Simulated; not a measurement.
# O6H6Tb2, a composed functional: a self-consistent calculation at fixed positions

Program: an electronic-structure code (development build), plane waves with its own PAW datasets. The cell is a crystal's, with a point defect. It was generated, and needn't be a real material.

## Input

Lengths are in Å, energies in eV and positions fractional. Keys for the starting density, mixing and convergence are left out.

```yaml
crystal:
  lattice:
    - [6.373854, -0.020972, 0.000657]
    - [-3.205089, 5.616062, -0.020964]
    - [0.000375, -0.013599, 3.690596]
  atoms:
    - { symbol: O, position: [0.402374, 0.317121, 0.250828] }
    - { symbol: O, position: [0.082452, 0.391845, 0.75481] }
    - { symbol: O, position: [0.683838, 0.082878, 0.244823] }
    - { symbol: H, position: [0.604656, 0.695223, 0.752003] }
    - { symbol: O, position: [0.917501, 0.60664, 0.263043] }
    - { symbol: O, position: [0.309665, 0.913125, 0.759816] }
    - { symbol: Tb, position: [0.341534, 0.672383, 0.26867] }
    - { symbol: Tb, position: [0.667676, 0.337571, 0.73876] }
    - { symbol: H, position: [0.277844, 0.147203, 0.24986] }
    - { symbol: H, position: [0.136814, 0.284336, 0.762401] }
    - { symbol: H, position: [0.846595, 0.118675, 0.262795] }
    - { symbol: H, position: [0.718713, 0.854591, 0.751906] }
    - { symbol: H, position: [0.858716, 0.716066, 0.255167] }
    - { symbol: O, position: [0.13528, 0.858081, 0.745808] }
kpoints:
  mp_grid: { grid: [3, 3, 5], shift: [0.0, 0.0, 0.0] }
magnetization:
  spin_polarized: false
scf:
  occupations: { method: gaussian, width: 0.0595 }
  lower_state_search: "off"
hamiltonian:
  pseudopotentials: { kind: paw }
  xc:
    exchange: { pbe: { weight: 1.0, kappa: 0.714, mu: 0.2382 } }
    correlation: pbe
basis:
  ecutwfc: 420
```

## Result

- Free energy: -23418.3178 eV per cell, -1672.7370 eV per atom (its zero depends on the PAW datasets)
- Energy extrapolated to zero smearing: -23418.2953 eV per cell
- Valence electrons: 80
- k-points at the start of the run: 23
- Spin: not polarised

Electrons near each atom are the smooth valence density's integral over a sphere (radii in Å: O 0.95, H 0.66, Tb 1.40). The spheres may overlap, only waves up to 11 Å⁻¹ are summed, and the values aren't ionic charges.

| Atom | Electrons |
|---|---|
| O 1 | 5.83 |
| O 2 | 5.88 |
| O 3 | 5.86 |
| H 4 | 0.71 |
| O 5 | 5.86 |
| O 6 | 7.07 |
| Tb 7 | 16.88 |
| Tb 8 | 16.83 |
| H 9 | 1.02 |
| H 10 | 1.20 |
| H 11 | 1.12 |
| H 12 | 0.62 |
| H 13 | 1.11 |
| O 14 | 7.01 |

Long-wave Fourier components of the smooth valence density, as its integral over the cell times exp(-iG·r), in electrons:

| h k l | d, Å | Re | Im |
|---|---|---|---|
| 0 1 0 | 5.605 | -13.1 | -0.15 |
| 1 -1 0 | 5.556 | -22.0 | -6.82 |
| 1 0 0 | 5.525 | -11.5 | -5.41 |
| 0 0 1 | 3.691 | -2.49 | -0.19 |
| 1 -2 0 | 3.233 | 9.17 | 3.19 |
| 1 1 0 | 3.215 | 18.1 | 3.25 |
| 2 -1 0 | 3.187 | 14.3 | -3.55 |
| 0 1 -1 | 3.093 | -11.7 | -4.09 |
| 1 -1 1 | 3.080 | 18.8 | -3.63 |
| 1 0 -1 | 3.074 | 7.73 | -6.59 |
| 0 1 1 | 3.072 | 14.8 | 2.39 |
| 1 -1 -1 | 3.069 | -17.1 | 3.78 |
| 1 0 1 | 3.064 | -6.21 | 6.77 |
| 0 2 0 | 2.803 | -10.8 | 7.25 |

This state isn't known to be the ground state.
